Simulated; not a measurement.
# Hg4Lu4Ge4, a composed functional: a self-consistent calculation at fixed positions

Program: an electronic-structure code (development build), plane waves with its own PAW datasets. The cell is a known structure type with other elements put in, at an estimated volume. It was generated, and needn't be a real material.

## Input

Lengths are in Å, energies in eV and positions fractional. Keys for the starting density, mixing and convergence are left out.

```yaml
crystal:
  lattice:
    - [7.347815, 0.0, 0.0]
    - [0.0, 4.386992, 0.0]
    - [0.0, 0.0, 8.458799]
  atoms:
    - { symbol: Hg, position: [0.14473, 0.25, 0.06331] }
    - { symbol: Hg, position: [0.35527, 0.75, 0.56331] }
    - { symbol: Hg, position: [0.64473, 0.25, 0.43669] }
    - { symbol: Hg, position: [0.85527, 0.75, 0.93669] }
    - { symbol: Lu, position: [0.02709, 0.25, 0.68275] }
    - { symbol: Lu, position: [0.47291, 0.75, 0.18275] }
    - { symbol: Lu, position: [0.52709, 0.25, 0.81725] }
    - { symbol: Lu, position: [0.97291, 0.75, 0.31725] }
    - { symbol: Ge, position: [0.25502, 0.25, 0.3786] }
    - { symbol: Ge, position: [0.24498, 0.75, 0.8786] }
    - { symbol: Ge, position: [0.75502, 0.25, 0.1214] }
    - { symbol: Ge, position: [0.74498, 0.75, 0.6214] }
kpoints:
  mp_grid: { grid: [3, 4, 2], shift: [0.0, 0.5, 0.0] }
magnetization:
  spin_polarized: false
scf:
  occupations: { method: fermi_dirac }
  lower_state_search: "off"
hamiltonian:
  pseudopotentials: { kind: paw }
  xc: { exchange: slater, correlation: pbe }
basis:
  ecutwfc: 420
```

## Result

- Free energy: -128079.3640 eV per cell, -10673.2803 eV per atom (its zero depends on the PAW datasets)
- Energy extrapolated to zero smearing: -128079.2623 eV per cell
- Valence electrons: 236
- k-points at the start of the run: 8
- Spin: not polarised

Electrons near each atom are the smooth valence density's integral over a sphere (radii in Å: Hg 1.40, Lu 1.40, Ge 1.40). The spheres may overlap, only waves up to 11 Å⁻¹ are summed, and the values aren't ionic charges.

| Atom | Electrons |
|---|---|
| Hg 1 | 18.61 |
| Hg 2 | 18.61 |
| Hg 3 | 18.61 |
| Hg 4 | 18.61 |
| Lu 5 | 22.75 |
| Lu 6 | 22.75 |
| Lu 7 | 22.75 |
| Lu 8 | 22.75 |
| Ge 9 | 12.91 |
| Ge 10 | 12.91 |
| Ge 11 | 12.91 |
| Ge 12 | 12.91 |

Long-wave Fourier components of the smooth valence density, as its integral over the cell times exp(-iG·r), in electrons:

| h k l | d, Å | Re | Im |
|---|---|---|---|
| 1 0 1 | 5.547 | 4.71 | 0.00 |
| 1 0 -1 | 5.547 | 4.71 | 0.00 |
| 0 0 2 | 4.229 | -7.88 | 0.00 |
| 0 1 1 | 3.894 | 17.5 | 0.00 |
| 0 1 -1 | 3.894 | -17.5 | 0.00 |
| 2 0 0 | 3.674 | 14.6 | 0.00 |
| 1 0 2 | 3.666 | 0.66 | 0.00 |
| 1 0 -2 | 3.666 | -0.66 | 0.00 |
| 1 1 1 | 3.441 | -5.06 | 0.00 |
| 1 1 -1 | 3.441 | -5.06 | 0.00 |
| 1 -1 1 | 3.441 | 5.06 | 0.00 |
| 1 -1 -1 | 3.441 | 5.06 | 0.00 |
| 2 0 1 | 3.370 | 3.50 | 0.00 |
| 2 0 -1 | 3.370 | -3.50 | 0.00 |

This state isn't known to be the ground state.
